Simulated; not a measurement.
# SeO2Gd2, r2SCAN: a self-consistent calculation at fixed positions

Program: an electronic-structure code (development build), plane waves with its own PAW datasets. The cell matches entry 2310835 of the Crystallography Open Database, at 0.974 times its volume per atom.

## Input

Lengths are in Å, energies in eV and positions fractional. Keys for the starting density, mixing and convergence are left out.

```yaml
crystal:
  lattice:
    - [3.83860322, 0.0, 0.0]
    - [-1.91930161, 3.32433148, 0.0]
    - [0.0, 0.0, 6.79312845]
  atoms:
    - { symbol: Se, position: [0.0, 0.0, 0.0] }
    - { symbol: O, position: [0.3333, 0.6667, 0.62] }
    - { symbol: O, position: [0.6667, 0.3333, 0.38] }
    - { symbol: Gd, position: [0.3333, 0.6667, 0.29] }
    - { symbol: Gd, position: [0.6667, 0.3333, 0.71] }
kpoints:
  mp_grid: { grid: [5, 5, 3], shift: [0.0, 0.0, 0.5] }
magnetization:
  spin_polarized: false
scf:
  occupations: { method: gaussian, width: 0.2512 }
hamiltonian:
  pseudopotentials: { kind: paw }
  xc: r2scan
basis:
  ecutwfc: 500
```

## Result

- Free energy: -25301.7944 eV per cell, -5060.3589 eV per atom (its zero depends on the PAW datasets)
- Energy extrapolated to zero smearing: -25301.6340 eV per cell
- Valence electrons: 64
- k-points at the start of the run: 38 (the crystal's symmetry wasn't imposed)
- Spin: not polarised

Electrons near each atom are the smooth valence density's integral over a sphere (radii in Å: Se 1.40, O 0.95, Gd 1.40). The spheres may overlap, only waves up to 11 Å⁻¹ are summed, and the values aren't ionic charges.

| Atom | Electrons |
|---|---|
| Se 1 | 15.22 |
| O 2 | 5.75 |
| O 3 | 5.75 |
| Gd 4 | 15.89 |
| Gd 5 | 15.89 |

Long-wave Fourier components of the smooth valence density, as its integral over the cell times exp(-iG·r), in electrons:

| h k l | d, Å | Re | Im |
|---|---|---|---|
| 0 0 1 | 6.793 | -1.43 | 0.00 |
| 0 0 2 | 3.397 | -7.80 | 0.00 |
| 0 1 0 | 3.324 | -4.61 | 0.00 |
| 1 0 0 | 3.324 | -4.61 | 0.00 |
| 1 -1 0 | 3.324 | -4.64 | 0.00 |
| 0 1 1 | 2.986 | 29.0 | 0.00 |
| 0 1 -1 | 2.986 | 4.78 | 0.00 |
| 1 0 1 | 2.986 | 4.77 | 0.00 |
| 1 0 -1 | 2.986 | 29.0 | 0.00 |
| 1 -1 1 | 2.986 | 29.0 | 0.00 |
| 1 -1 -1 | 2.986 | 4.81 | 0.00 |
| 0 1 2 | 2.376 | 15.7 | 0.00 |
| 0 1 -2 | 2.376 | 16.6 | 0.00 |
| 1 0 2 | 2.376 | 16.6 | 0.00 |

This state isn't known to be the ground state.
